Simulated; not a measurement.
# V2, r2SCAN: a self-consistent calculation at fixed positions

Program: an electronic-structure code (development build), plane waves with its own PAW datasets. The cell is disordered. It was generated, and needn't be a real material.

## Input

Lengths are in Å, energies in eV and positions fractional. Keys for the starting density, mixing and convergence are left out.

```yaml
crystal:
  lattice:
    - [3.302919, 0.243654, -0.116587]
    - [-0.496531, 2.24842, 0.266163]
    - [-0.392645, -0.126708, 3.816704]
  atoms:
    - { symbol: V, position: [0.546077, 0.922743, 0.901099] }
    - { symbol: V, position: [0.001707, 0.214412, 0.437037] }
kpoints:
  mp_grid: { grid: [6, 8, 5], shift: [0.5, 0.5, 0.5] }
magnetization:
  spin_polarized: false
scf:
  occupations: { method: fermi_dirac }
  lower_state_search: "off"
hamiltonian:
  pseudopotentials: { kind: paw }
  xc: r2scan
basis:
  ecutwfc: 500
```

## Result

- Free energy: -5832.8758 eV per cell, -2916.4379 eV per atom (its zero depends on the PAW datasets)
- Energy extrapolated to zero smearing: -5832.8357 eV per cell
- Valence electrons: 26
- k-points at the start of the run: 120
- Spin: not polarised

Electrons near each atom are the smooth valence density's integral over a sphere (radii in Å: V 1.40). The spheres may overlap, only waves up to 11 Å⁻¹ are summed, and the values aren't ionic charges.

| Atom | Electrons |
|---|---|
| V 1 | 12.58 |
| V 2 | 12.58 |

Long-wave Fourier components of the smooth valence density, as its integral over the cell times exp(-iG·r), in electrons:

| h k l | d, Å | Re | Im |
|---|---|---|---|
| 0 0 1 | 3.788 | -1.08 | 1.93 |
| 1 0 0 | 3.252 | 0.37 | 2.45 |
| 1 0 -1 | 2.637 | -11.6 | 8.97 |
| 1 0 1 | 2.327 | -12.5 | -4.68 |
| 0 1 0 | 2.285 | 7.19 | -3.30 |
| 0 1 1 | 2.035 | -0.76 | 9.81 |
| 1 -1 0 | 2.000 | -2.71 | 9.41 |
| 0 0 2 | 1.894 | 5.46 | 8.82 |
| 1 -1 -1 | 1.891 | -4.04 | 0.94 |
| 0 1 -1 | 1.886 | 6.09 | 4.46 |
| 1 1 0 | 1.762 | -3.71 | -5.64 |
| 1 0 -2 | 1.734 | 3.14 | 1.34 |
| 1 -1 1 | 1.667 | -3.65 | -3.68 |
| 2 0 0 | 1.626 | 8.00 | -2.48 |

This state isn't known to be the ground state.
